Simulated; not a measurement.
# H2Cu2Zr2, r2SCAN50: a self-consistent calculation at fixed positions

Program: an electronic-structure code (development build), plane waves with its own PAW datasets. The cell is a known structure type with other elements put in, at an estimated volume. It was generated, and needn't be a real material.

## Input

Lengths are in Å, energies in eV and positions fractional. Keys for the starting density, mixing and convergence are left out.

```yaml
crystal:
  lattice:
    - [3.48894, 0.0, 0.0]
    - [1.74447, -5.343249, 0.0]
    - [0.0, 0.0, -4.210146]
  atoms:
    - { symbol: H, position: [0.2152, 0.5696, 0.75] }
    - { symbol: H, position: [0.7848, 0.4304, 0.25] }
    - { symbol: Cu, position: [0.571, 0.858, 0.75] }
    - { symbol: Cu, position: [0.429, 0.142, 0.25] }
    - { symbol: Zr, position: [0.86, 0.28, 0.75] }
    - { symbol: Zr, position: [0.14, 0.72, 0.25] }
kpoints:
  mp_grid: { grid: [4, 2, 3], shift: [0, 0, 0] }
magnetization:
  spin_polarized: false
scf:
  occupations: { method: methfessel_paxton, width: 0.0584 }
hamiltonian:
  pseudopotentials: { kind: paw }
  xc: r2scan50
basis:
  ecutwfc: 500
```

## Result

The hybrid ran on the mesh above. Its free energy and density were then corrected to a 5×4×4 mesh, by adding the change that an r2SCAN run showed between the two meshes.

- Free energy: -21674.2750 eV per cell, -3612.3792 eV per atom (its zero depends on the PAW datasets)
- Valence electrons: 64
- k-points at the start of the run: 12
- Spin: not polarised

Electrons near each atom are the smooth valence density's integral over a sphere (radii in Å: H 0.66, Cu 1.40, Zr 1.40). The spheres may overlap, only waves up to 11 Å⁻¹ are summed, and the values aren't ionic charges.

| Atom | Electrons |
|---|---|
| H 1 | 0.63 |
| H 2 | 0.63 |
| Cu 3 | 18.79 |
| Cu 4 | 18.79 |
| Zr 5 | 9.73 |
| Zr 6 | 9.73 |

Long-wave Fourier components of the smooth valence density, as its integral over the cell times exp(-iG·r), in electrons:

| h k l | d, Å | Re | Im |
|---|---|---|---|
| 0 1 0 | 5.343 | 16.9 | 0.00 |
| 1 0 0 | 3.317 | -19.1 | 0.00 |
| 1 1 0 | 3.317 | -19.1 | 0.00 |
| 0 1 1 | 3.307 | -11.7 | 0.00 |
| 0 1 -1 | 3.307 | 11.7 | 0.00 |
| 0 2 0 | 2.672 | -14.2 | 0.00 |
| 1 0 1 | 2.605 | -18.1 | 0.00 |
| 1 0 -1 | 2.605 | 18.1 | 0.00 |
| 1 1 1 | 2.605 | 18.1 | 0.00 |
| 1 1 -1 | 2.605 | -18.1 | 0.00 |
| 1 2 0 | 2.493 | -14.6 | 0.00 |
| 1 -1 0 | 2.493 | -14.6 | 0.00 |
| 0 2 1 | 2.256 | -26.6 | 0.00 |
| 0 2 -1 | 2.256 | 26.6 | 0.00 |

This state isn't known to be the ground state.
